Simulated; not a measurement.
# O6Ba2MoMn, PBE +U: a self-consistent calculation at fixed positions

Program: an electronic-structure code (development build), plane waves with its own PAW datasets. The cell is strained, with displaced atoms. It was generated, and needn't be a real material.

## Input

Lengths are in Å, energies in eV and positions fractional. Keys for the starting density, mixing and convergence are left out.

```yaml
crystal:
  lattice:
    - [-0.011509, 4.121108, 4.128176]
    - [4.101053, -0.006256, 4.122923]
    - [4.082094, 4.096895, 0.012704]
  atoms:
    - { symbol: O, position: [0.743715, 0.24055, 0.2588], spin: 0.0 }
    - { symbol: O, position: [0.252564, 0.702674, 0.29854], spin: 0.0 }
    - { symbol: O, position: [0.254481, 0.74562, 0.76427], spin: 0.0 }
    - { symbol: O, position: [0.763678, 0.309431, 0.699845], spin: 0.0 }
    - { symbol: O, position: [0.271026, 0.241155, 0.738372], spin: 0.0 }
    - { symbol: O, position: [0.712339, 0.717513, 0.258303], spin: 0.0 }
    - { symbol: Ba, position: [0.254608, 0.256718, 0.212556], spin: 0.0 }
    - { symbol: Ba, position: [0.717099, 0.760331, 0.750477], spin: 0.0 }
    - { symbol: Mo, position: [0.477028, 0.497354, 0.508588], spin: 2.0 }
    - { symbol: Mn, position: [0.987319, 0.992272, 0.030925], spin: -4.5 }
kpoints:
  mp_grid: { grid: [4, 4, 4], shift: [0.0, 0.0, 0.5] }
magnetization:
  spin_polarized: true
scf:
  occupations: { method: fermi_dirac }
hamiltonian:
  pseudopotentials: { kind: paw }
  xc: pbe
  hubbard:
    projectors: all-electron-ortho-atomic
    sites:
      - { species: Mn, l: d, u_eff: 2.18 }
      - { species: Mo, l: d, u_eff: 3.53 }
basis:
  ecutwfc: 420
```

## Result

- Free energy: -24161.4658 eV per cell, -2416.1466 eV per atom (its zero depends on the PAW datasets)
- Energy extrapolated to zero smearing: -24161.4594 eV per cell
- Valence electrons: 85
- k-points at the start of the run: 32
- Spin: collinear
- Total spin moment of the cell: about -5.0 μB

Electrons near each atom are the smooth valence density's integral over a sphere (radii in Å: O 0.95, Ba 1.40, Mo 1.40, Mn 1.40). The spheres may overlap, only waves up to 11 Å⁻¹ are summed, and the values aren't ionic charges. The spin moments are the program's own, from other spheres that don't overlap.

| Atom | Electrons | Spin moment, μB |
|---|---|---|
| O 1 | 5.70 | -0.03 |
| O 2 | 5.79 | -0.02 |
| O 3 | 5.66 | -0.01 |
| O 4 | 5.66 | -0.03 |
| O 5 | 5.72 | -0.02 |
| O 6 | 5.72 | -0.03 |
| Ba 7 | 7.40 | 0.00 |
| Ba 8 | 7.41 | 0.00 |
| Mo 9 | 13.65 | -0.10 |
| Mn 10 | 14.30 | -3.86 |

Long-wave Fourier components of the smooth valence density, as its integral over the cell times exp(-iG·r), in electrons:

| h k l | d, Å | Re | Im |
|---|---|---|---|
| 1 0 0 | 4.761 | -1.27 | -0.64 |
| 0 1 0 | 4.753 | -1.99 | 0.41 |
| 1 1 1 | 4.743 | 1.29 | -2.36 |
| 0 0 1 | 4.724 | -0.46 | -1.64 |
| 1 1 0 | 4.119 | 20.8 | 0.47 |
| 1 0 1 | 4.112 | 21.6 | -2.29 |
| 0 1 1 | 4.097 | 21.0 | -1.34 |
| 2 1 1 | 2.917 | 15.6 | 2.53 |
| 1 -1 0 | 2.913 | 15.1 | 1.95 |
| 1 2 1 | 2.908 | 14.9 | -2.57 |
| 0 1 -1 | 2.904 | 16.4 | 2.17 |
| 1 0 -1 | 2.902 | 14.0 | 2.47 |
| 1 1 2 | 2.892 | 14.3 | 2.75 |
| 2 0 1 | 2.487 | 2.64 | -2.01 |

This state isn't known to be the ground state.
